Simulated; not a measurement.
# LaCuGa3, r2SCAN: a self-consistent calculation at fixed positions

Program: an electronic-structure code (development build), plane waves with its own PAW datasets. The cell is disordered. It was generated, and needn't be a real material.

## Input

Lengths are in Å, energies in eV and positions fractional. Keys for the starting density, mixing and convergence are left out.

```yaml
crystal:
  lattice:
    - [5.162448, 0.747853, -0.891132]
    - [0.606303, 4.810315, -0.93506]
    - [0.376191, -0.362003, 3.870689]
  atoms:
    - { symbol: La, position: [0.133998, 0.782974, 0.293275] }
    - { symbol: Cu, position: [0.608442, 0.193332, 0.530704] }
    - { symbol: Ga, position: [0.334824, 0.154743, 0.985232] }
    - { symbol: Ga, position: [0.985752, 0.403921, 0.646829] }
    - { symbol: Ga, position: [0.694092, 0.519451, 0.137272] }
kpoints:
  mp_grid: { grid: [4, 4, 5], shift: [0.0, 0.0, 0.5] }
magnetization:
  spin_polarized: false
scf:
  occupations: { method: fermi_dirac }
  lower_state_search: "off"
hamiltonian:
  pseudopotentials: { kind: paw }
  xc: r2scan
basis:
  ecutwfc: 500
```

## Result

- Free energy: -24266.6125 eV per cell, -4853.3225 eV per atom (its zero depends on the PAW datasets)
- Energy extrapolated to zero smearing: -24266.5748 eV per cell
- Valence electrons: 69
- k-points at the start of the run: 42
- Spin: not polarised

Electrons near each atom are the smooth valence density's integral over a sphere (radii in Å: La 1.40, Cu 1.40, Ga 1.40). The spheres may overlap, only waves up to 11 Å⁻¹ are summed, and the values aren't ionic charges.

| Atom | Electrons |
|---|---|
| La 1 | 8.39 |
| Cu 2 | 18.65 |
| Ga 3 | 12.26 |
| Ga 4 | 12.49 |
| Ga 5 | 12.24 |

Long-wave Fourier components of the smooth valence density, as its integral over the cell times exp(-iG·r), in electrons:

| h k l | d, Å | Re | Im |
|---|---|---|---|
| 1 0 0 | 5.065 | -6.75 | 7.16 |
| 0 1 0 | 4.573 | -6.43 | -22.9 |
| 1 1 0 | 3.989 | -5.77 | 0.84 |
| 0 0 1 | 3.765 | -6.53 | -0.94 |
| 0 1 -1 | 3.352 | -14.8 | 7.45 |
| 1 1 -1 | 3.116 | -6.46 | -6.50 |
| 1 0 -1 | 3.036 | -3.68 | -15.5 |
| 1 0 1 | 3.007 | 0.18 | -6.52 |
| 1 -1 0 | 3.005 | -14.9 | -22.5 |
| 0 1 1 | 2.601 | 9.03 | 9.98 |
| 1 -1 1 | 2.557 | 13.0 | -16.2 |
| 2 1 0 | 2.533 | -3.96 | -2.00 |
| 2 0 0 | 2.533 | 0.28 | -12.6 |
| 1 1 1 | 2.471 | -10.8 | -23.6 |

This state isn't known to be the ground state.
